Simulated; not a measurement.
# Mg3O3Pr2, revPBE: a self-consistent calculation at fixed positions

Program: an electronic-structure code (development build), plane waves with its own PAW datasets. The cell is a stack of two films. It was generated, and needn't be a real material.

## Input

Lengths are in Å, energies in eV and positions fractional. Keys for the starting density, mixing and convergence are left out.

```yaml
crystal:
  lattice:
    - [3.244526, 0.087158, -0.031852]
    - [1.546782, -2.773469, -0.147218]
    - [-0.136347, 0.648951, 13.885595]
  atoms:
    - { symbol: Mg, position: [0.750227, 0.025234, 0.049795] }
    - { symbol: Mg, position: [0.117964, 0.31447, 0.205227] }
    - { symbol: Mg, position: [0.477274, 0.721088, 0.36343] }
    - { symbol: O, position: [0.484966, 0.673216, 0.125354] }
    - { symbol: O, position: [0.767785, 0.974296, 0.275893] }
    - { symbol: O, position: [0.138187, 0.358782, 0.462018] }
    - { symbol: Pr, position: [0.01851, 0.648463, 0.621045] }
    - { symbol: Pr, position: [0.389489, 0.893118, 0.857574] }
kpoints:
  mp_grid: { grid: [6, 6, 2], shift: [0.5, 0.5, 0.0] }
magnetization:
  spin_polarized: false
scf:
  occupations: { method: gaussian, width: 0.0922 }
  lower_state_search: "off"
hamiltonian:
  pseudopotentials: { kind: paw }
  xc: revpbe
basis:
  ecutwfc: 420
```

## Result

- Free energy: -21371.0856 eV per cell, -2671.3857 eV per atom (its zero depends on the PAW datasets)
- Energy extrapolated to zero smearing: -21371.0339 eV per cell
- Valence electrons: 74
- k-points at the start of the run: 36
- Spin: not polarised

Electrons near each atom are the smooth valence density's integral over a sphere (radii in Å: Mg 1.40, O 0.95, Pr 1.40). The spheres may overlap, only waves up to 11 Å⁻¹ are summed, and the values aren't ionic charges.

| Atom | Electrons |
|---|---|
| Mg 1 | 9.35 |
| Mg 2 | 9.60 |
| Mg 3 | 9.20 |
| O 4 | 5.75 |
| O 5 | 5.75 |
| O 6 | 5.59 |
| Pr 7 | 10.63 |
| Pr 8 | 10.64 |

Long-wave Fourier components of the smooth valence density, as its integral over the cell times exp(-iG·r), in electrons:

| h k l | d, Å | Re | Im |
|---|---|---|---|
| 0 0 1 | 13.838 | 1.84 | -12.9 |
| 0 0 2 | 6.919 | -3.76 | -2.61 |
| 0 0 3 | 4.612 | -1.79 | 2.32 |
| 0 0 4 | 3.459 | -12.5 | -4.65 |
| 1 0 0 | 2.875 | -1.64 | -1.94 |
| 1 0 1 | 2.831 | -2.99 | 9.25 |
| 0 1 0 | 2.805 | 3.32 | 7.64 |
| 0 1 -1 | 2.800 | 15.4 | -2.54 |
| 1 0 -1 | 2.800 | -8.98 | 3.91 |
| 0 0 5 | 2.768 | 4.69 | -13.5 |
| 1 1 0 | 2.741 | -8.48 | -2.42 |
| 1 1 -1 | 2.723 | 7.87 | -0.37 |
| 0 1 1 | 2.700 | 7.68 | -2.06 |
| 0 1 -2 | 2.689 | 5.11 | -5.33 |

This state isn't known to be the ground state.
